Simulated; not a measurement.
# Te2SbAg, a composed functional: a self-consistent calculation at fixed positions

Program: an electronic-structure code (development build), plane waves with its own PAW datasets. The cell is a crystal's, with a point defect. It was generated, and needn't be a real material.

## Input

Lengths are in Å, energies in eV and positions fractional. Keys for the starting density, mixing and convergence are left out.

```yaml
crystal:
  lattice:
    - [4.388644, -0.012944, 0.111151]
    - [-0.012944, 4.159333, 0.117881]
    - [0.157191, 0.166709, 6.075073]
  atoms:
    - { symbol: Te, position: [0.946944, 0.011674, 0.005979] }
    - { symbol: Sb, position: [0.562324, 0.526034, 0.488131] }
    - { symbol: Te, position: [0.012896, 0.992903, 0.482208] }
    - { symbol: Ag, position: [0.498618, 0.462277, 0.053811] }
kpoints:
  mp_grid: { grid: [3, 3, 2], shift: [0, 0, 0] }
magnetization:
  spin_polarized: false
scf:
  occupations: { method: fermi_dirac, width: 0.0111 }
hamiltonian:
  pseudopotentials: { kind: paw }
  xc:
    exchange: pbe
    correlation: pbe
    exx: { coeff: 0.372, omega: 0.257 }
basis:
  ecutwfc: 420
```

## Result

The hybrid ran on the mesh above. Its free energy and density were then corrected to a 4×4×3 mesh, by adding the change that a PBE run showed between the two meshes.

- Free energy: -28058.6823 eV per cell, -7014.6706 eV per atom (its zero depends on the PAW datasets)
- Valence electrons: 66
- k-points at the start of the run: 10
- Spin: not polarised

Electrons near each atom are the smooth valence density's integral over a sphere (radii in Å: Te 1.40, Sb 1.40, Ag 1.40). The spheres may overlap, only waves up to 11 Å⁻¹ are summed, and the values aren't ionic charges.

| Atom | Electrons |
|---|---|
| Te 1 | 14.07 |
| Sb 2 | 13.02 |
| Te 3 | 14.09 |
| Ag 4 | 18.03 |

Long-wave Fourier components of the smooth valence density, as the integral over the cell of the density times exp(-iG·r), in electrons:

| h k l | d, Å | Re | Im |
|---|---|---|---|
| 0 0 1 | 6.062 | 3.50 | -8.61 |
| 1 0 0 | 4.384 | -2.47 | 7.19 |
| 0 1 0 | 4.154 | -2.09 | -2.12 |
| 1 0 1 | 3.643 | -4.24 | 4.30 |
| 0 1 1 | 3.520 | -3.88 | -2.29 |
| 1 0 -1 | 3.469 | -4.78 | -3.34 |
| 0 1 -1 | 3.341 | -2.00 | -9.35 |
| 0 0 2 | 3.031 | 37.2 | -5.34 |
| 1 -1 0 | 3.028 | 39.1 | -2.41 |
| 1 1 0 | 3.003 | 38.3 | 0.47 |
| 1 1 1 | 2.776 | 4.27 | 3.94 |
| 1 -1 -1 | 2.715 | 3.28 | 9.32 |
| 1 -1 1 | 2.703 | 1.26 | -1.92 |
| 1 1 -1 | 2.614 | 2.78 | 14.5 |

This state isn't known to be the ground state.
